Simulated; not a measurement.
# Au2, PBE0: a self-consistent calculation at fixed positions

Program: an electronic-structure code (development build), plane waves with its own PAW datasets. The cell is a known structure type with other elements put in, then strained and with its atoms displaced. It was generated, and needn't be a real material.

## Input

Lengths are in Å, energies in eV and positions fractional. Keys for the starting density, mixing and convergence are left out.

```yaml
crystal:
  lattice:
    - [1.62887, 2.830267, -0.030043]
    - [-1.635251, 2.833951, 0.022841]
    - [-0.083161, -0.006539, 5.131069]
  atoms:
    - { symbol: Au, position: [0.296639, 0.367741, 0.254519] }
    - { symbol: Au, position: [0.65975, 0.634578, 0.795388] }
kpoints:
  mp_grid: { grid: [4, 4, 2], shift: [0, 0, 0] }
magnetization:
  spin_polarized: false
scf:
  occupations: { method: fermi_dirac, width: 0.0415 }
hamiltonian:
  pseudopotentials: { kind: paw }
  xc: pbe0
basis:
  ecutwfc: 420
```

## Result

The hybrid ran on the mesh above. Its free energy and density were then corrected to a 6×6×4 mesh, by adding the change that a PBE run showed between the two meshes.

- Free energy: -26297.8684 eV per cell, -13148.9342 eV per atom (its zero depends on the PAW datasets)
- Valence electrons: 38
- k-points at the start of the run: 20
- Spin: not polarised

Electrons near each atom are the smooth valence density's integral over a sphere (radii in Å: Au 1.40). The spheres may overlap, only waves up to 11 Å⁻¹ are summed, and the values aren't ionic charges.

| Atom | Electrons |
|---|---|
| Au 1 | 17.57 |
| Au 2 | 17.57 |

Long-wave Fourier components of the smooth valence density, as its integral over the cell times exp(-iG·r), in electrons:

| h k l | d, Å | Re | Im |
|---|---|---|---|
| 0 0 1 | 5.129 | 4.04 | -0.64 |
| 1 1 0 | 2.832 | -8.73 | -1.14 |
| 0 1 0 | 2.830 | -14.8 | 0.11 |
| 1 0 0 | 2.825 | -9.14 | -1.26 |
| 0 0 2 | 2.564 | -18.4 | 5.98 |
| 0 1 1 | 2.506 | -15.9 | 2.63 |
| 1 0 -1 | 2.505 | 15.8 | 4.79 |
| 1 1 -1 | 2.482 | -17.8 | -5.25 |
| 1 1 1 | 2.477 | 16.5 | -0.45 |
| 0 1 -1 | 2.450 | 12.2 | 1.84 |
| 1 0 1 | 2.444 | -18.1 | 0.36 |
| 1 0 -2 | 1.927 | 7.65 | 3.70 |
| 0 1 2 | 1.926 | 5.80 | -1.93 |
| 1 1 -2 | 1.903 | 1.79 | 0.85 |

This state isn't known to be the ground state.
